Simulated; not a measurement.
# LuF, HSE06: a self-consistent calculation at fixed positions

Program: an electronic-structure code (development build), plane waves with its own PAW datasets. The cell is a known structure type with other elements put in, at an estimated volume. It was generated, and needn't be a real material.

## Input

Lengths are in Å, energies in eV and positions fractional. Keys for the starting density, mixing and convergence are left out.

```yaml
crystal:
  lattice:
    - [0.0, 2.650409, 2.650409]
    - [2.650409, 0.0, 2.650409]
    - [2.650409, 2.650409, 0.0]
  atoms:
    - { symbol: Lu, position: [0.0, 0.0, 0.0] }
    - { symbol: F, position: [0.5, 0.5, 0.5] }
kpoints:
  mp_grid: { grid: [4, 4, 4], shift: [0, 0, 0] }
magnetization:
  spin_polarized: false
scf:
  occupations: { method: fermi_dirac }
hamiltonian:
  pseudopotentials: { kind: paw }
  xc: hse06
basis:
  ecutwfc: 420
```

## Result

The hybrid ran on the mesh above. Its free energy and density were then corrected to a 6×6×6 mesh, by adding the change that a PBE run showed between the two meshes.

- Free energy: -15540.7939 eV per cell, -7770.3970 eV per atom (its zero depends on the PAW datasets)
- Valence electrons: 32
- k-points at the start of the run: 8
- Spin: not polarised

Electrons near each atom are the smooth valence density's integral over a sphere (radii in Å: Lu 1.40, F 0.96). The spheres may overlap, only waves up to 11 Å⁻¹ are summed, and the values aren't ionic charges.

| Atom | Electrons |
|---|---|
| Lu 1 | 22.70 |
| F 2 | 6.71 |

Long-wave Fourier components of the smooth valence density, as its integral over the cell times exp(-iG·r), in electrons:

| h k l | d, Å | Re | Im |
|---|---|---|---|
| 0 0 1 | 3.060 | 11.8 | 0.00 |
| 0 1 0 | 3.060 | 11.8 | 0.00 |
| 1 0 0 | 3.060 | 11.8 | 0.00 |
| 1 1 1 | 3.060 | 11.8 | 0.00 |
| 0 1 1 | 2.650 | 20.9 | 0.00 |
| 1 0 1 | 2.650 | 20.9 | 0.00 |
| 1 1 0 | 2.650 | 20.9 | 0.00 |
| 1 2 1 | 1.874 | 15.5 | 0.00 |
| 2 1 1 | 1.874 | 15.5 | 0.00 |
| 0 1 -1 | 1.874 | 15.5 | 0.00 |
| 1 0 -1 | 1.874 | 15.5 | 0.00 |
| 1 1 2 | 1.874 | 15.5 | 0.00 |
| 1 -1 0 | 1.874 | 15.5 | 0.00 |
| 0 1 2 | 1.598 | 6.56 | 0.00 |

This state isn't known to be the ground state.
